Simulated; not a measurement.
# Yb3Pd3Tl3, PBE: a self-consistent calculation at fixed positions

Program: an electronic-structure code (development build), plane waves with its own PAW datasets. The cell is strained, with displaced atoms. It was generated, and needn't be a real material.

## Input

Lengths are in Å, energies in eV and positions fractional. Keys for the starting density, mixing and convergence are left out.

```yaml
crystal:
  lattice:
    - [3.945336, 6.803445, 0.200576]
    - [-3.687896, 6.654812, 0.209283]
    - [-0.004398, 0.119527, 3.873147]
  atoms:
    - { symbol: Yb, position: [0.550475, 0.442498, 0.472763] }
    - { symbol: Yb, position: [0.453003, 0.991792, 0.481212] }
    - { symbol: Yb, position: [0.972587, 0.586075, 0.47744] }
    - { symbol: Pd, position: [0.989187, 0.968788, 0.520387] }
    - { symbol: Pd, position: [0.294659, 0.354958, 0.997206] }
    - { symbol: Pd, position: [0.684139, 0.649032, 0.036202] }
    - { symbol: Tl, position: [0.222448, 0.764121, 0.059123] }
    - { symbol: Tl, position: [0.766021, 0.029433, 0.987237] }
    - { symbol: Tl, position: [0.986381, 0.216049, 0.030079] }
kpoints:
  mp_grid: { grid: [3, 3, 5], shift: [0.5, 0.5, 0.5] }
magnetization:
  spin_polarized: false
scf:
  occupations: { method: fermi_dirac }
  lower_state_search: "off"
hamiltonian:
  pseudopotentials: { kind: paw }
  xc: pbe
basis:
  ecutwfc: 420
```

## Result

- Free energy: -96638.4220 eV per cell, -10737.6024 eV per atom (its zero depends on the PAW datasets)
- Energy extrapolated to zero smearing: -96638.2342 eV per cell
- Valence electrons: 165
- k-points at the start of the run: 23
- Spin: not polarised

Electrons near each atom are the smooth valence density's integral over a sphere (radii in Å: Yb 1.40, Pd 1.40, Tl 1.40). The spheres may overlap, only waves up to 11 Å⁻¹ are summed, and the values aren't ionic charges.

| Atom | Electrons |
|---|---|
| Yb 1 | 22.06 |
| Yb 2 | 22.01 |
| Yb 3 | 22.10 |
| Pd 4 | 17.84 |
| Pd 5 | 17.28 |
| Pd 6 | 17.36 |
| Tl 7 | 11.58 |
| Tl 8 | 11.67 |
| Tl 9 | 11.50 |

Long-wave Fourier components of the smooth valence density, as its integral over the cell times exp(-iG·r), in electrons:

| h k l | d, Å | Re | Im |
|---|---|---|---|
| 1 0 0 | 6.747 | -0.64 | 5.65 |
| 1 1 0 | 6.716 | -3.46 | 5.73 |
| 0 1 0 | 6.526 | -6.65 | 6.22 |
| 2 1 0 | 3.928 | 15.9 | 14.4 |
| 0 0 1 | 3.868 | -16.5 | -13.3 |
| 1 -1 0 | 3.814 | 14.1 | -13.0 |
| 1 2 0 | 3.798 | 13.1 | -9.88 |
| 1 1 1 | 3.444 | -3.58 | -3.10 |
| 1 0 1 | 3.396 | 4.65 | -0.58 |
| 0 1 1 | 3.377 | -0.01 | -1.87 |
| 2 0 0 | 3.373 | 31.1 | 4.64 |
| 2 2 0 | 3.358 | 39.2 | 7.37 |
| 1 0 -1 | 3.317 | 4.11 | -7.02 |
| 0 1 -1 | 3.280 | -7.90 | -13.8 |

This state isn't known to be the ground state.
